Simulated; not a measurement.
# O3C2, PBE: a self-consistent calculation at fixed positions

Program: an electronic-structure code (development build), plane waves with its own PAW datasets. The system is an isolated atom, molecule or cluster in a periodic box.

## Input

Lengths are in Å, energies in eV and positions fractional. Keys for the starting density, mixing and convergence are left out.

```yaml
crystal:
  lattice:
    - [14.900415, 0.0, 0.0]
    - [0.0, 10.629652, 0.0]
    - [0.0, 0.0, 11.015707]
  atoms:
    - { symbol: O, position: [0.497231866, 0.502004964, 0.501279085] }
    - { symbol: C, position: [0.415249196, 0.487413289, 0.479988192] }
    - { symbol: O, position: [0.339123251, 0.475375598, 0.458715621] }
    - { symbol: C, position: [0.584001948, 0.514157564, 0.522678985] }
    - { symbol: O, position: [0.660876749, 0.524624402, 0.541284379] }
kpoints:
  mp_grid: { grid: [1, 1, 1], shift: [0.0, 0.0, 0.0] }
magnetization:
  spin_polarized: false
scf:
  occupations: { method: gaussian, width: 0.0357 }
  lower_state_search: "off"
hamiltonian:
  pseudopotentials: { kind: paw }
  xc: pbe
basis:
  ecutwfc: 420
```

## Result

- Free energy: -2193.1581 eV per cell, -438.6316 eV per atom (its zero depends on the PAW datasets)
- Energy extrapolated to zero smearing: -2193.1455 eV per cell
- Valence electrons: 26
- k-points at the start of the run: 1
- Spin: not polarised

Electrons near each atom are the smooth valence density's integral over a sphere (radii in Å: O 0.95, C 1.06). The spheres may overlap, only waves up to 11 Å⁻¹ are summed, and the values aren't ionic charges.

| Atom | Electrons |
|---|---|
| O 1 | 6.19 |
| C 2 | 5.59 |
| O 3 | 5.92 |
| C 4 | 5.33 |
| O 5 | 5.90 |

Long-wave Fourier components of the smooth valence density, as its integral over the cell times exp(-iG·r), in electrons:

| h k l | d, Å | Re | Im |
|---|---|---|---|
| 1 0 0 | 14.900 | -18.8 | -0.09 |
| 0 0 1 | 11.016 | -24.6 | 0.12 |
| 0 1 0 | 10.630 | -24.8 | 0.12 |
| 1 0 1 | 8.858 | 14.8 | -0.01 |
| 1 0 -1 | 8.858 | 20.9 | 0.20 |
| 1 1 0 | 8.653 | 16.1 | -0.02 |
| 1 -1 0 | 8.653 | 19.8 | 0.20 |
| 0 1 1 | 7.649 | 23.0 | -0.22 |
| 0 1 -1 | 7.649 | 24.1 | 0.00 |
| 2 0 0 | 7.450 | 3.99 | 0.17 |
| 1 1 1 | 6.805 | -12.2 | 0.10 |
| 1 1 -1 | 6.805 | -18.6 | -0.09 |
| 1 -1 1 | 6.805 | -16.2 | -0.10 |
| 1 -1 -1 | 6.805 | -21.4 | -0.31 |

This state isn't known to be the ground state.
